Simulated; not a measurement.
# OsGaF6, r2SCAN: a self-consistent calculation at fixed positions

Program: an electronic-structure code (development build), plane waves with its own PAW datasets. The cell is a known structure type with other elements put in, at an estimated volume. It was generated, and needn't be a real material.

## Input

Lengths are in Å, energies in eV and positions fractional. Keys for the starting density, mixing and convergence are left out.

```yaml
crystal:
  lattice:
    - [3.53150355, 2.03891665, 2.46067712]
    - [-3.53150355, 2.03891665, 2.46067712]
    - [0.0, -4.07783228, 2.46067712]
  atoms:
    - { symbol: Os, position: [0.5, 0.5, 0.5] }
    - { symbol: Ga, position: [0.0, 0.0, 0.0] }
    - { symbol: F, position: [0.1993, 0.2839, 0.9179] }
    - { symbol: F, position: [0.9179, 0.1993, 0.2839] }
    - { symbol: F, position: [0.2839, 0.9179, 0.1993] }
    - { symbol: F, position: [0.8007, 0.7161, 0.0821] }
    - { symbol: F, position: [0.0821, 0.8007, 0.7161] }
    - { symbol: F, position: [0.7161, 0.0821, 0.8007] }
kpoints:
  mp_grid: { grid: [4, 4, 4], shift: [0.5, 0.5, 0.5] }
magnetization:
  spin_polarized: false
scf:
  occupations: { method: fermi_dirac }
  lower_state_search: "off"
hamiltonian:
  pseudopotentials: { kind: paw }
  xc: r2scan
basis:
  ecutwfc: 500
```

## Result

- Free energy: -20033.4921 eV per cell, -2504.1865 eV per atom (its zero depends on the PAW datasets)
- Energy extrapolated to zero smearing: -20033.3663 eV per cell
- Valence electrons: 71
- k-points at the start of the run: 12
- Spin: not polarised

Electrons near each atom are the smooth valence density's integral over a sphere (radii in Å: Os 1.40, Ga 1.40, F 0.96). The spheres may overlap, only waves up to 11 Å⁻¹ are summed, and the values aren't ionic charges.

| Atom | Electrons |
|---|---|
| Os 1 | 13.54 |
| Ga 2 | 17.30 |
| F 3 | 6.79 |
| F 4 | 6.79 |
| F 5 | 6.79 |
| F 6 | 6.79 |
| F 7 | 6.79 |
| F 8 | 6.79 |

Long-wave Fourier components of the smooth valence density, as its integral over the cell times exp(-iG·r), in electrons:

| h k l | d, Å | Re | Im |
|---|---|---|---|
| 1 0 0 | 4.710 | 11.2 | 0.00 |
| 0 0 1 | 4.710 | 11.2 | 0.00 |
| 0 1 0 | 4.710 | 11.2 | 0.00 |
| 1 -1 0 | 3.531 | 19.6 | 0.00 |
| 1 0 -1 | 3.531 | 19.6 | 0.00 |
| 0 1 -1 | 3.531 | 19.6 | 0.00 |
| 0 1 1 | 3.160 | 18.9 | 0.00 |
| 1 0 1 | 3.160 | 18.9 | 0.00 |
| 1 1 0 | 3.160 | 18.9 | 0.00 |
| 1 -1 -1 | 2.825 | 6.43 | 0.00 |
| 1 -1 1 | 2.825 | 6.43 | 0.00 |
| 1 1 -1 | 2.825 | 6.43 | 0.00 |
| 1 1 1 | 2.461 | -22.6 | 0.00 |
| 2 0 0 | 2.355 | 3.57 | 0.00 |

This state isn't known to be the ground state.
